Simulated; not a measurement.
# Mo2, PBE: a self-consistent calculation at fixed positions

Program: an electronic-structure code (development build), plane waves with its own PAW datasets. The cell matches entry 4001313 of the Crystallography Open Database, at 1.029 times its volume per atom.

## Input

Lengths are in Å, energies in eV and positions fractional. Keys for the starting density, mixing and convergence are left out.

```yaml
crystal:
  lattice:
    - [-3.17658005, 3.17658005, 3.17658005]
    - [1.58829002, -1.58829002, 1.58829002]
    - [1.58829002, 1.58829002, -1.58829002]
  atoms:
    - { symbol: Mo, position: [0.0, 0.0, 0.0] }
    - { symbol: Mo, position: [0.5, 0.0, 0.0] }
kpoints:
  mp_grid: { grid: [4, 8, 8], shift: [0.0, 0.0, 0.0] }
magnetization:
  spin_polarized: false
scf:
  occupations: { method: fermi_dirac }
hamiltonian:
  pseudopotentials: { kind: paw }
  xc: pbe
basis:
  ecutwfc: 420
```

## Result

- Free energy: -9912.0226 eV per cell, -4956.0113 eV per atom (its zero depends on the PAW datasets)
- Energy extrapolated to zero smearing: -9911.9963 eV per cell
- Valence electrons: 28
- k-points at the start of the run: 55
- Spin: not polarised

Electrons near each atom are the smooth valence density's integral over a sphere (radii in Å: Mo 1.40). The spheres may overlap, only waves up to 11 Å⁻¹ are summed, and the values aren't ionic charges.

| Atom | Electrons |
|---|---|
| Mo 1 | 12.79 |
| Mo 2 | 12.79 |

Long-wave Fourier components of the smooth valence density, as its integral over the cell times exp(-iG·r), in electrons:

| h k l | d, Å | Re | Im |
|---|---|---|---|
| 2 0 0 | 2.246 | 10.5 | 0.00 |
| 0 0 1 | 2.246 | 10.5 | 0.00 |
| 2 0 -1 | 2.246 | 10.5 | 0.00 |
| 0 1 0 | 2.246 | 10.5 | 0.00 |
| 2 -1 0 | 2.246 | 10.5 | 0.00 |
| 0 1 -1 | 2.246 | 10.5 | 0.00 |
| 2 1 -1 | 1.588 | 5.12 | 0.00 |
| 2 -1 1 | 1.588 | 5.12 | 0.00 |
| 2 -1 -1 | 1.588 | 5.12 | 0.00 |
| 4 0 -1 | 1.297 | 2.68 | 0.00 |
| 2 0 1 | 1.297 | 2.68 | 0.00 |
| 2 1 0 | 1.297 | 2.68 | 0.00 |
| 4 -1 0 | 1.297 | 2.68 | 0.00 |
| 0 1 1 | 1.297 | 2.68 | 0.00 |

This state isn't known to be the ground state.
